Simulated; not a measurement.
# Dy2Sb4Ag2, PBE: a self-consistent calculation at fixed positions

Program: an electronic-structure code (development build), plane waves with its own PAW datasets. The cell matches entry 1509300 of the Crystallography Open Database, at 1.024 times its volume per atom.

## Input

Lengths are in Å, energies in eV and positions fractional. Keys for the starting density, mixing and convergence are left out.

```yaml
crystal:
  lattice:
    - [4.29986725, 0.0, 0.0]
    - [0.0, 4.29986725, 0.0]
    - [0.0, 0.0, 10.53848514]
  atoms:
    - { symbol: Dy, position: [0.25, 0.25, 0.2651], spin: 5.0 }
    - { symbol: Dy, position: [0.75, 0.75, 0.7349], spin: -5.0 }
    - { symbol: Sb, position: [0.25, 0.25, 0.8148], spin: 0.0 }
    - { symbol: Sb, position: [0.75, 0.75, 0.1852], spin: 0.0 }
    - { symbol: Ag, position: [0.75, 0.25, 0.0], spin: 0.0 }
    - { symbol: Ag, position: [0.25, 0.75, 0.0], spin: 0.0 }
    - { symbol: Sb, position: [0.75, 0.25, 0.5], spin: 0.0 }
    - { symbol: Sb, position: [0.25, 0.75, 0.5], spin: 0.0 }
kpoints:
  mp_grid: { grid: [4, 4, 2], shift: [0.0, 0.0, 0.5] }
magnetization:
  spin_polarized: true
scf:
  occupations: { method: fermi_dirac }
hamiltonian:
  pseudopotentials: { kind: paw }
  xc: pbe
basis:
  ecutwfc: 420
```

## Result

- Free energy: -62334.8046 eV per cell, -7791.8506 eV per atom (its zero depends on the PAW datasets)
- Energy extrapolated to zero smearing: -62334.6342 eV per cell
- Valence electrons: 138
- k-points at the start of the run: 16 (the crystal's symmetry wasn't imposed)
- Spin: collinear
- Total spin moment of the cell: about 0.0 μB

Electrons near each atom are the smooth valence density's integral over a sphere (radii in Å: Dy 1.40, Sb 1.40, Ag 1.40). The spheres may overlap, only waves up to 11 Å⁻¹ are summed, and the values aren't ionic charges. The spin moments are the program's own, from other spheres that don't overlap.

| Atom | Electrons | Spin moment, μB |
|---|---|---|
| Dy 1 | 17.80 | 4.67 |
| Dy 2 | 17.80 | -4.67 |
| Sb 3 | 13.21 | 0.00 |
| Sb 4 | 13.21 | 0.00 |
| Ag 5 | 18.07 | 0.00 |
| Ag 6 | 18.06 | 0.00 |
| Sb 7 | 13.14 | 0.00 |
| Sb 8 | 13.14 | 0.00 |

Long-wave Fourier components of the smooth valence density, as its integral over the cell times exp(-iG·r), in electrons:

| h k l | d, Å | Re | Im |
|---|---|---|---|
| 0 0 1 | 10.539 | 15.8 | 0.00 |
| 0 0 2 | 5.269 | 7.76 | 0.00 |
| 0 1 1 | 3.981 | -9.68 | 0.00 |
| 0 1 -1 | 3.981 | 9.68 | 0.00 |
| 1 0 1 | 3.981 | -9.68 | 0.00 |
| 1 0 -1 | 3.981 | 9.68 | 0.00 |
| 0 0 3 | 3.513 | -2.94 | 0.00 |
| 0 1 2 | 3.331 | 19.1 | 0.00 |
| 0 1 -2 | 3.331 | -19.1 | 0.00 |
| 1 0 2 | 3.331 | 19.1 | 0.00 |
| 1 0 -2 | 3.331 | -19.1 | 0.00 |
| 1 1 0 | 3.041 | 0.24 | 0.00 |
| 1 -1 0 | 3.041 | -0.24 | 0.00 |
| 1 1 1 | 2.921 | 2.86 | 0.00 |

This state isn't known to be the ground state. An open f shell has many self-consistent states, and a run often ends in a higher one.
